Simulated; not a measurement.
# BiCm, PBE +U: a self-consistent calculation at fixed positions

Program: an electronic-structure code (development build), plane waves with its own PAW datasets. The cell is strained, with displaced atoms. It was generated, and needn't be a real material.

## Input

Lengths are in Å, energies in eV and positions fractional. Keys for the starting density, mixing and convergence are left out.

```yaml
crystal:
  lattice:
    - [0.00448, 3.174249, 3.194019]
    - [3.146072, 0.020274, 3.178226]
    - [3.151184, 3.163568, 0.015161]
  atoms:
    - { symbol: Bi, position: [0.970136, 0.076024, 0.961439] }
    - { symbol: Cm, position: [0.547204, 0.489323, 0.459533] }
kpoints:
  mp_grid: { grid: [5, 5, 5], shift: [0.5, 0.0, 0.5] }
magnetization:
  spin_polarized: false
scf:
  occupations: { method: cold, width: 0.0455 }
hamiltonian:
  pseudopotentials: { kind: paw }
  xc: pbe
  hubbard:
    projectors: all-electron-ortho-atomic
    sites: [{ species: Cm, l: f, u_eff: 2.23 }]
basis:
  ecutwfc: 420
```

## Result

- Free energy: -28585.6770 eV per cell, -14292.8385 eV per atom (its zero depends on the PAW datasets)
- Energy extrapolated to zero smearing: -28585.6771 eV per cell
- Valence electrons: 33
- k-points at the start of the run: 63
- Spin: not polarised

Electrons near each atom are the smooth valence density's integral over a sphere (radii in Å: Bi 1.40, Cm 1.40). The spheres may overlap, only waves up to 11 Å⁻¹ are summed, and the values aren't ionic charges.

| Atom | Electrons |
|---|---|
| Bi 1 | 13.09 |
| Cm 2 | 15.52 |

Eigenvalues of the Hubbard occupation matrices (for one spin):

- Cm 2 5f: 0.01 0.02 0.02 0.91 0.93 0.94 0.99

Long-wave Fourier components of the smooth valence density, as its integral over the cell times exp(-iG·r), in electrons:

| h k l | d, Å | Re | Im |
|---|---|---|---|
| 1 1 1 | 3.666 | -1.91 | -0.75 |
| 1 0 0 | 3.659 | -1.57 | 5.17 |
| 0 0 1 | 3.642 | -1.81 | -0.59 |
| 0 1 0 | 3.634 | -2.93 | -5.18 |
| 1 1 0 | 3.178 | 18.0 | -4.72 |
| 1 0 1 | 3.159 | 17.7 | 3.05 |
| 0 1 1 | 3.146 | 17.6 | 1.23 |
| 2 1 1 | 2.252 | 11.8 | -1.09 |
| 1 0 -1 | 2.236 | 11.0 | -3.81 |
| 1 2 1 | 2.236 | 11.2 | -2.02 |
| 1 1 2 | 2.233 | 11.6 | 2.86 |
| 0 1 -1 | 2.230 | 10.5 | -4.69 |
| 1 -1 0 | 2.226 | 10.3 | 0.84 |
| 2 2 1 | 1.919 | -1.31 | -0.26 |

A later search on this cell and these settings reached a state 2.0 meV per atom lower, so the state above isn't the ground state.
